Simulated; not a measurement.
# InCs2Cl6Na, r2SCAN: a self-consistent calculation at fixed positions

Program: an electronic-structure code (development build), plane waves with its own PAW datasets. The cell is disordered. It was generated, and needn't be a real material.

## Input

Lengths are in Å, energies in eV and positions fractional. Keys for the starting density, mixing and convergence are left out.

```yaml
crystal:
  lattice:
    - [6.402413, 0.637603, 0.797381]
    - [0.340529, 6.662482, -0.112936]
    - [0.505149, -0.209149, 7.164462]
  atoms:
    - { symbol: In, position: [0.470061, 0.995866, 0.641909] }
    - { symbol: Cs, position: [0.759502, 0.651305, 0.244801] }
    - { symbol: Cs, position: [0.177979, 0.083145, 0.1506] }
    - { symbol: Cl, position: [0.167221, 0.757741, 0.787663] }
    - { symbol: Cl, position: [0.294299, 0.567738, 0.131937] }
    - { symbol: Cl, position: [0.702397, 0.032832, 0.951981] }
    - { symbol: Cl, position: [0.871194, 0.523844, 0.67069] }
    - { symbol: Cl, position: [0.493302, 0.336852, 0.853803] }
    - { symbol: Cl, position: [0.53016, 0.694158, 0.865724] }
    - { symbol: Na, position: [0.31766, 0.420775, 0.519435] }
kpoints:
  mp_grid: { grid: [3, 3, 3], shift: [0.0, 0.0, 0.0] }
magnetization:
  spin_polarized: false
scf:
  occupations: { method: fermi_dirac, width: 0.0506 }
  lower_state_search: "off"
hamiltonian:
  pseudopotentials: { kind: paw }
  xc: r2scan
basis:
  ecutwfc: 500
```

## Result

- Free energy: -24980.1912 eV per cell, -2498.0191 eV per atom (its zero depends on the PAW datasets)
- Energy extrapolated to zero smearing: -24980.1520 eV per cell
- Valence electrons: 82
- k-points at the start of the run: 14
- Spin: not polarised

Electrons near each atom are the smooth valence density's integral over a sphere (radii in Å: In 1.40, Cs 1.40, Cl 1.28, Na 1.40). The spheres may overlap, only waves up to 11 Å⁻¹ are summed, and the values aren't ionic charges.

| Atom | Electrons |
|---|---|
| In 1 | 11.33 |
| Cs 2 | 6.70 |
| Cs 3 | 6.69 |
| Cl 4 | 6.21 |
| Cl 5 | 6.30 |
| Cl 6 | 6.21 |
| Cl 7 | 6.19 |
| Cl 8 | 6.29 |
| Cl 9 | 6.27 |
| Na 10 | 8.19 |

Long-wave Fourier components of the smooth valence density, as its integral over the cell times exp(-iG·r), in electrons:

| h k l | d, Å | Re | Im |
|---|---|---|---|
| 0 0 1 | 7.037 | 5.58 | 15.6 |
| 0 1 0 | 6.583 | -4.60 | 7.43 |
| 1 0 0 | 6.287 | -19.0 | -8.84 |
| 1 0 1 | 5.230 | -0.88 | -8.18 |
| 0 1 -1 | 4.990 | 6.06 | 0.25 |
| 1 1 0 | 4.953 | -8.81 | 5.18 |
| 0 1 1 | 4.643 | 3.12 | 7.31 |
| 1 0 -1 | 4.286 | 1.65 | 15.6 |
| 1 1 1 | 4.259 | 8.86 | -2.11 |
| 1 -1 0 | 4.226 | -0.78 | -0.30 |
| 1 -1 1 | 3.949 | 7.33 | -11.7 |
| 1 1 -1 | 3.870 | 15.6 | 1.68 |
| 0 0 2 | 3.519 | -4.74 | -9.55 |
| 1 0 2 | 3.367 | -13.1 | -4.82 |

This state isn't known to be the ground state.
